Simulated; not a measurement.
# Li2Br2H4O4, r2SCAN: a self-consistent calculation at fixed positions

Program: an electronic-structure code (development build), plane waves with its own PAW datasets. The cell is a known structure type with other elements put in, at an estimated volume. It was generated, and needn't be a real material.

## Input

Lengths are in Å, energies in eV and positions fractional. Keys for the starting density, mixing and convergence are left out.

```yaml
crystal:
  lattice:
    - [0.0, 5.763176, 0.0]
    - [5.076406, -2.881588, 0.0]
    - [2.224737, 0.0, -6.743166]
  atoms:
    - { symbol: Li, position: [0.2503, 0.0, 0.0] }
    - { symbol: Li, position: [0.7497, 0.0, 0.0] }
    - { symbol: Br, position: [0.80832, 0.61664, 0.73192] }
    - { symbol: Br, position: [0.19168, 0.38336, 0.26808] }
    - { symbol: H, position: [0.663, 0.692, 0.581] }
    - { symbol: H, position: [0.971, 0.308, 0.419] }
    - { symbol: H, position: [0.337, 0.308, 0.419] }
    - { symbol: H, position: [0.029, 0.692, 0.581] }
    - { symbol: O, position: [0.9156, 0.8312, 0.8565] }
    - { symbol: O, position: [0.0844, 0.1688, 0.1435] }
    - { symbol: O, position: [0.6438, 0.2876, 0.8444] }
    - { symbol: O, position: [0.3562, 0.7124, 0.1556] }
kpoints:
  mp_grid: { grid: [4, 4, 3], shift: [0.0, 0.0, 0.5] }
magnetization:
  spin_polarized: false
scf:
  occupations: { method: fermi_dirac }
  lower_state_search: "off"
hamiltonian:
  pseudopotentials: { kind: paw }
  xc: r2scan
basis:
  ecutwfc: 500
```

## Result

- Free energy: -8314.4727 eV per cell, -692.8727 eV per atom (its zero depends on the PAW datasets)
- Energy extrapolated to zero smearing: -8314.4470 eV per cell
- Valence electrons: 48
- k-points at the start of the run: 17
- Spin: not polarised

Electrons near each atom are the smooth valence density's integral over a sphere (radii in Å: Li 1.40, Br 1.40, H 0.66, O 0.95). The spheres may overlap, only waves up to 11 Å⁻¹ are summed, and the values aren't ionic charges.

| Atom | Electrons |
|---|---|
| Li 1 | 2.90 |
| Li 2 | 2.90 |
| Br 3 | 8.43 |
| Br 4 | 8.43 |
| H 5 | 0.71 |
| H 6 | 0.71 |
| H 7 | 0.71 |
| H 8 | 0.71 |
| O 9 | 5.87 |
| O 10 | 5.87 |
| O 11 | 5.86 |
| O 12 | 5.86 |

Long-wave Fourier components of the smooth valence density, as its integral over the cell times exp(-iG·r), in electrons:

| h k l | d, Å | Re | Im |
|---|---|---|---|
| 0 0 1 | 6.743 | 14.1 | 0.00 |
| 1 0 0 | 4.947 | 6.79 | 0.00 |
| 1 -1 0 | 4.947 | 6.79 | 0.00 |
| 0 1 0 | 4.821 | -0.43 | 0.00 |
| 0 1 1 | 4.676 | 2.27 | 0.00 |
| 1 0 1 | 4.335 | -18.3 | 0.00 |
| 1 -1 -1 | 4.335 | -18.3 | 0.00 |
| 1 0 -1 | 3.714 | 18.5 | 0.00 |
| 1 -1 1 | 3.714 | 18.5 | 0.00 |
| 0 1 -1 | 3.444 | 11.1 | 0.00 |
| 0 0 2 | 3.372 | -6.23 | 0.00 |
| 0 1 2 | 3.289 | 10.7 | 0.00 |
| 1 0 2 | 3.021 | -10.4 | 0.00 |
| 1 -1 -2 | 3.021 | -10.4 | 0.00 |

This state isn't known to be the ground state.
